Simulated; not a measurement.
# CoO3Sr, PBEsol +U: a self-consistent calculation at fixed positions

Program: an electronic-structure code (development build), plane waves with its own PAW datasets. The cell is a known structure type with other elements put in, at an estimated volume. It was generated, and needn't be a real material.

## Input

Lengths are in Å, energies in eV and positions fractional. Keys for the starting density, mixing and convergence are left out.

```yaml
crystal:
  lattice:
    - [3.88383071, 0.0, 0.0]
    - [0.0, 3.88383071, 0.0]
    - [0.0, 0.0, 3.88383071]
  symmetry: { detect: false, time_reversal: true }
  atoms:
    - { symbol: Co, position: [0.0, 0.0, 0.0], spin: 5.0 }
    - { symbol: O, position: [0.5, 0.0, 0.0] }
    - { symbol: O, position: [0.0, 0.5, 0.0] }
    - { symbol: O, position: [0.0, 0.0, 0.5] }
    - { symbol: Sr, position: [0.5, 0.5, 0.5] }
kpoints:
  mp_grid: { grid: [5, 5, 5], shift: [0.5, 0.5, 0.5] }
magnetization:
  spin_polarized: true
scf:
  occupations: { method: fermi_dirac }
hamiltonian:
  pseudopotentials: { kind: paw }
  xc: pbesol
  hubbard:
    projectors: all-electron-ortho-atomic
    sites: [{ species: Co, l: d, u_eff: 6.53 }]
basis:
  ecutwfc: 420
```

## Result

- Free energy: -10265.1522 eV per cell, -2053.0304 eV per atom (its zero depends on the PAW datasets)
- Energy extrapolated to zero smearing: -10265.1021 eV per cell
- Valence electrons: 45
- k-points at the start of the run: 63
- Spin: collinear
- Total spin moment of the cell: about 1.1 μB

Electrons near each atom are the smooth valence density's integral over a sphere (radii in Å: Co 1.39, O 0.95, Sr 1.40). The spheres may overlap, only waves up to 11 Å⁻¹ are summed, and the values aren't ionic charges. The spin moments are the program's own, from other spheres that don't overlap.

| Atom | Electrons | Spin moment, μB |
|---|---|---|
| Co 1 | 17.46 | 2.09 |
| O 2 | 5.58 | -0.38 |
| O 3 | 5.58 | -0.38 |
| O 4 | 5.58 | -0.38 |
| Sr 5 | 8.05 | 0.01 |

Eigenvalues of the Hubbard occupation matrices (spin up; spin down):

- Co 1 3d: 0.85 0.85 0.99 0.99 1.00; 0.08 0.18 0.18 1.00 1.00

Long-wave Fourier components of the smooth valence density, as its integral over the cell times exp(-iG·r), in electrons:

| h k l | d, Å | Re | Im |
|---|---|---|---|
| 0 0 1 | 3.884 | 12.8 | 0.00 |
| 0 1 0 | 3.884 | 12.8 | 0.00 |
| 1 0 0 | 3.884 | 12.8 | 0.00 |
| 0 1 1 | 2.746 | 11.7 | 0.00 |
| 0 1 -1 | 2.746 | 11.8 | 0.00 |
| 1 0 1 | 2.746 | 11.8 | 0.00 |
| 1 0 -1 | 2.746 | 11.7 | 0.00 |
| 1 1 0 | 2.746 | 11.7 | 0.00 |
| 1 -1 0 | 2.746 | 11.8 | 0.00 |
| 1 1 1 | 2.242 | -2.91 | 0.00 |
| 1 1 -1 | 2.242 | -2.91 | 0.00 |
| 1 -1 1 | 2.242 | -2.83 | 0.00 |
| 1 -1 -1 | 2.242 | -2.91 | 0.00 |
| 0 0 2 | 1.942 | 19.9 | 0.00 |

This state isn't known to be the ground state.
